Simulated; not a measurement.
# Cl4Tl2Ag2S2, PBE: a self-consistent calculation at fixed positions

Program: an electronic-structure code (development build), plane waves with its own PAW datasets. The cell is a known structure type with other elements put in, at an estimated volume. It was generated, and needn't be a real material.

## Input

Lengths are in Å, energies in eV and positions fractional. Keys for the starting density, mixing and convergence are left out.

```yaml
crystal:
  lattice:
    - [3.979407, 0.0, 0.0]
    - [1.989703, -6.870514, 0.0]
    - [0.0, 0.0, -8.842681]
  atoms:
    - { symbol: Cl, position: [0.34378, 0.31244, 0.43785] }
    - { symbol: Cl, position: [0.65622, 0.68756, 0.93785] }
    - { symbol: Cl, position: [0.65622, 0.68756, 0.56215] }
    - { symbol: Cl, position: [0.34378, 0.31244, 0.06215] }
    - { symbol: Tl, position: [0.29152, 0.41696, 0.75] }
    - { symbol: Tl, position: [0.70848, 0.58304, 0.25] }
    - { symbol: Ag, position: [0.0, 0.0, 0.5] }
    - { symbol: Ag, position: [0.0, 0.0, 0.0] }
    - { symbol: S, position: [0.91903, 0.16194, 0.75] }
    - { symbol: S, position: [0.08097, 0.83806, 0.25] }
kpoints:
  mp_grid: { grid: [5, 3, 2], shift: [0.0, 0.0, 0.0] }
magnetization:
  spin_polarized: false
scf:
  occupations: { method: methfessel_paxton, width: 0.0368 }
  lower_state_search: "off"
hamiltonian:
  pseudopotentials: { kind: paw }
  xc: pbe
basis:
  ecutwfc: 420
```

## Result

- Free energy: -44194.5081 eV per cell, -4419.4508 eV per atom (its zero depends on the PAW datasets)
- Energy extrapolated to zero smearing: -44194.5076 eV per cell
- Valence electrons: 104
- k-points at the start of the run: 16
- Spin: not polarised

Electrons near each atom are the smooth valence density's integral over a sphere (radii in Å: Cl 1.28, Tl 1.40, Ag 1.40, S 1.32). The spheres may overlap, only waves up to 11 Å⁻¹ are summed, and the values aren't ionic charges.

| Atom | Electrons |
|---|---|
| Cl 1 | 6.13 |
| Cl 2 | 6.13 |
| Cl 3 | 6.13 |
| Cl 4 | 6.13 |
| Tl 5 | 11.10 |
| Tl 6 | 11.10 |
| Ag 7 | 17.91 |
| Ag 8 | 17.91 |
| S 9 | 5.27 |
| S 10 | 5.27 |

Long-wave Fourier components of the smooth valence density, as its integral over the cell times exp(-iG·r), in electrons:

| h k l | d, Å | Re | Im |
|---|---|---|---|
| 0 1 0 | 6.870 | 11.3 | 0.00 |
| 0 1 1 | 5.425 | 10.2 | 0.00 |
| 0 1 -1 | 5.425 | -10.2 | 0.00 |
| 0 0 2 | 4.421 | 18.7 | 0.00 |
| 1 0 0 | 3.822 | 20.7 | 0.00 |
| 1 1 0 | 3.822 | 20.7 | 0.00 |
| 0 1 2 | 3.718 | 34.5 | 0.00 |
| 0 1 -2 | 3.718 | 34.5 | 0.00 |
| 1 0 1 | 3.509 | 6.73 | 0.00 |
| 1 0 -1 | 3.509 | -6.73 | 0.00 |
| 1 1 1 | 3.509 | -6.73 | 0.00 |
| 1 1 -1 | 3.509 | 6.73 | 0.00 |
| 0 2 0 | 3.435 | 20.6 | 0.00 |
| 0 2 1 | 3.202 | -3.52 | 0.00 |

This state isn't known to be the ground state.
